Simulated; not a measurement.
# Cu2O4Ca4Br4, PBE +U: a self-consistent calculation at fixed positions

Program: an electronic-structure code (development build), plane waves with its own PAW datasets. The cell matches entry 2002175 of the Crystallography Open Database, at 0.979 times its volume per atom.

## Input

Lengths are in Å, energies in eV and positions fractional. Keys for the starting density, mixing and convergence are left out.

```yaml
crystal:
  lattice:
    - [0.0, 0.0, 17.14105008]
    - [-3.84740321, 3.84740321, 0.0]
    - [1.92370161, 1.92370161, -8.57052504]
  atoms:
    - { symbol: Cu, position: [0.0, 0.0, 0.0], spin: 1.0 }
    - { symbol: Cu, position: [0.5, 0.5, 0.0], spin: -1.0 }
    - { symbol: O, position: [0.25, 0.25, 0.5] }
    - { symbol: O, position: [0.75, 0.75, 0.5] }
    - { symbol: O, position: [0.25, 0.75, 0.5] }
    - { symbol: O, position: [0.75, 0.25, 0.5] }
    - { symbol: Ca, position: [0.4097, 0.0, 0.0] }
    - { symbol: Ca, position: [0.9097, 0.5, 0.0] }
    - { symbol: Ca, position: [0.0903, 0.5, 0.0] }
    - { symbol: Ca, position: [0.5903, 0.0, 0.0] }
    - { symbol: Br, position: [0.1707, 0.0, 0.0] }
    - { symbol: Br, position: [0.6707, 0.5, 0.0] }
    - { symbol: Br, position: [0.3293, 0.5, 0.0] }
    - { symbol: Br, position: [0.8293, 0.0, 0.0] }
kpoints:
  mp_grid: { grid: [4, 4, 7], shift: [0.5, 0.0, 0.0] }
magnetization:
  spin_polarized: true
scf:
  occupations: { method: fermi_dirac }
hamiltonian:
  pseudopotentials: { kind: paw }
  xc: pbe
  hubbard:
    projectors: all-electron-ortho-atomic
    sites: [{ species: Cu, l: d, u_eff: 6.6 }]
basis:
  ecutwfc: 420
```

## Result

- Free energy: -33934.4503 eV per cell, -2423.8893 eV per atom (its zero depends on the PAW datasets)
- Energy extrapolated to zero smearing: -33934.4499 eV per cell
- Valence electrons: 130
- k-points at the start of the run: 42
- Spin: collinear
- Total spin moment of the cell: about 0.0 μB

Electrons near each atom are the smooth valence density's integral over a sphere (radii in Å: Cu 1.40, O 0.95, Ca 1.40, Br 1.40). The spheres may overlap, only waves up to 11 Å⁻¹ are summed, and the values aren't ionic charges. The spin moments are the program's own, from other spheres that don't overlap.

| Atom | Electrons | Spin moment, μB |
|---|---|---|
| Cu 1 | 19.33 | 0.54 |
| Cu 2 | 19.33 | -0.54 |
| O 3 | 5.71 | 0.00 |
| O 4 | 5.71 | 0.00 |
| O 5 | 5.71 | 0.00 |
| O 6 | 5.71 | 0.00 |
| Ca 7 | 8.50 | 0.00 |
| Ca 8 | 8.50 | 0.00 |
| Ca 9 | 8.50 | 0.00 |
| Ca 10 | 8.50 | 0.00 |
| Br 11 | 6.14 | -0.01 |
| Br 12 | 6.14 | 0.01 |
| Br 13 | 6.14 | 0.01 |
| Br 14 | 6.14 | -0.01 |

Long-wave Fourier components of the smooth valence density, as its integral over the cell times exp(-iG·r), in electrons:

| h k l | d, Å | Re | Im |
|---|---|---|---|
| 2 0 -1 | 8.570 | 61.5 | 0.00 |
| 4 0 -2 | 4.285 | 28.2 | 0.00 |
| 1 1 -1 | 3.754 | 16.9 | 0.00 |
| 1 -1 0 | 3.754 | 16.9 | 0.00 |
| 1 1 0 | 3.754 | 16.9 | 0.00 |
| 1 -1 -1 | 3.754 | 16.9 | 0.00 |
| 3 1 -2 | 3.191 | 19.7 | 0.00 |
| 3 1 -1 | 3.191 | 19.7 | 0.00 |
| 3 -1 -2 | 3.191 | 19.7 | 0.00 |
| 3 -1 -1 | 3.191 | 19.7 | 0.00 |
| 6 0 -3 | 2.857 | 35.0 | 0.00 |
| 0 0 1 | 2.720 | 40.6 | 0.00 |
| 0 2 0 | 2.720 | 40.6 | 0.00 |
| 2 0 0 | 2.593 | 14.7 | 0.00 |

This state isn't known to be the ground state.
